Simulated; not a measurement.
# SC4O4, HSE06: a self-consistent calculation at fixed positions

Program: an electronic-structure code (development build), plane waves with its own PAW datasets. The system is an isolated atom, molecule or cluster in a periodic box.

## Input

Lengths are in Å, energies in eV and positions fractional. Keys for the starting density, mixing and convergence are left out.

```yaml
crystal:
  lattice:
    - [10.459391, 0.0, 0.0]
    - [0.0, 10.459391, 0.0]
    - [0.0, 0.0, 10.459391]
  atoms:
    - { symbol: S, position: [0.5, 0.5, 0.5] }
    - { symbol: C, position: [0.596578815, 0.596578815, 0.596578815] }
    - { symbol: O, position: [0.660057925, 0.660057925, 0.660057925] }
    - { symbol: C, position: [0.596578815, 0.403421185, 0.403421185] }
    - { symbol: O, position: [0.660057925, 0.339942075, 0.339942075] }
    - { symbol: C, position: [0.403421185, 0.596578815, 0.403421185] }
    - { symbol: O, position: [0.339942075, 0.660057925, 0.339942075] }
    - { symbol: C, position: [0.403421185, 0.403421185, 0.596578815] }
    - { symbol: O, position: [0.339942075, 0.339942075, 0.660057925] }
kpoints:
  mp_grid: { grid: [1, 1, 1], shift: [0, 0, 0] }
magnetization:
  spin_polarized: false
scf:
  occupations: { method: gaussian, width: 0.0215 }
hamiltonian:
  pseudopotentials: { kind: paw }
  xc: hse06
basis:
  ecutwfc: 420
```

## Result

- Free energy: -4156.4206 eV per cell, -461.8245 eV per atom (its zero depends on the PAW datasets)
- Valence electrons: 46
- k-points at the start of the run: 1
- Spin: not polarised

Electrons near each atom are the smooth valence density's integral over a sphere (radii in Å: S 1.32, C 1.06, O 0.95). The spheres may overlap, only waves up to 11 Å⁻¹ are summed, and the values aren't ionic charges.

| Atom | Electrons |
|---|---|
| S 1 | 6.75 |
| C 2 | 4.98 |
| O 3 | 6.00 |
| C 4 | 4.98 |
| O 5 | 6.00 |
| C 6 | 4.98 |
| O 7 | 6.00 |
| C 8 | 4.98 |
| O 9 | 6.00 |

Long-wave Fourier components of the smooth valence density, as its integral over the cell times exp(-iG·r), in electrons:

| h k l | d, Å | Re | Im |
|---|---|---|---|
| 0 0 1 | 10.459 | -30.4 | 0.00 |
| 0 1 0 | 10.459 | -30.4 | 0.00 |
| 1 0 0 | 10.459 | -30.4 | 0.00 |
| 0 1 1 | 7.396 | 21.2 | 0.00 |
| 0 1 -1 | 7.396 | 21.2 | 0.00 |
| 1 0 1 | 7.396 | 21.2 | 0.00 |
| 1 0 -1 | 7.396 | 21.2 | 0.00 |
| 1 1 0 | 7.396 | 21.2 | 0.00 |
| 1 -1 0 | 7.396 | 21.2 | 0.00 |
| 1 1 1 | 6.039 | -15.7 | -16.0 |
| 1 1 -1 | 6.039 | -15.7 | 16.0 |
| 1 -1 1 | 6.039 | -15.7 | 16.0 |
| 1 -1 -1 | 6.039 | -15.7 | -16.0 |
| 0 0 2 | 5.230 | -0.43 | 0.00 |

This state isn't known to be the ground state.
